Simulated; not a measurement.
# GdInV2, PBEsol with spin-orbit coupling: a self-consistent calculation at fixed positions

Program: an electronic-structure code (development build), plane waves with its own PAW datasets. The cell is a known structure type with other elements put in, then strained and with its atoms displaced. It was generated, and needn't be a real material.

## Input

Lengths are in Å, energies in eV and positions fractional. Keys for the starting density, mixing and convergence are left out.

```yaml
crystal:
  lattice:
    - [-0.006255, 3.306877, 3.29237]
    - [3.28894, -0.001823, 3.287937]
    - [3.291219, 3.304723, -0.004102]
  atoms:
    - { symbol: Gd, position: [0.492518, 0.480398, 0.471045] }
    - { symbol: In, position: [0.00146, 0.026836, 0.003138] }
    - { symbol: V, position: [0.259851, 0.254814, 0.205079] }
    - { symbol: V, position: [0.707899, 0.786226, 0.757183] }
kpoints:
  mp_grid: { grid: [5, 5, 5], shift: [0.0, 0.5, 0.5] }
magnetization:
  noncollinear: true
  spin_orbit: true
scf:
  occupations: { method: fermi_dirac }
hamiltonian:
  pseudopotentials: { kind: paw_fr }
  xc: pbesol
basis:
  ecutwfc: 420
```

## Result

- Free energy: -20528.7555 eV per cell, -5132.1889 eV per atom (its zero depends on the PAW datasets)
- Energy extrapolated to zero smearing: -20528.5118 eV per cell
- Valence electrons: 57
- k-points at the start of the run: 63
- Spin: spinor wavefunctions, with every site's spin moment under 0.01 μB

Electrons near each atom are the smooth valence density's integral over a sphere (radii in Å: Gd 1.40, In 1.40, V 1.40). The spheres may overlap, only waves up to 11 Å⁻¹ are summed, and the values aren't ionic charges.

| Atom | Electrons |
|---|---|
| Gd 1 | 16.26 |
| In 2 | 11.82 |
| V 3 | 12.15 |
| V 4 | 12.16 |

Long-wave Fourier components of the smooth valence density, as its integral over the cell times exp(-iG·r), in electrons:

| h k l | d, Å | Re | Im |
|---|---|---|---|
| 1 0 0 | 3.812 | -6.67 | -0.99 |
| 0 0 1 | 3.809 | -0.10 | -2.09 |
| 0 1 0 | 3.806 | -1.60 | -3.34 |
| 1 1 1 | 3.803 | -4.82 | -6.33 |
| 1 0 1 | 3.307 | 1.93 | -1.55 |
| 0 1 1 | 3.293 | 1.73 | 2.07 |
| 1 1 0 | 3.292 | 1.53 | 0.97 |
| 1 -1 0 | 2.335 | 26.4 | 3.25 |
| 2 1 1 | 2.333 | 26.2 | 4.52 |
| 0 1 -1 | 2.333 | 26.7 | -4.60 |
| 1 1 2 | 2.332 | 25.2 | 5.54 |
| 1 0 -1 | 2.331 | 26.4 | -1.25 |
| 1 2 1 | 2.325 | 25.6 | 1.12 |
| 2 0 1 | 1.994 | 0.18 | -1.37 |

This state isn't known to be the ground state.
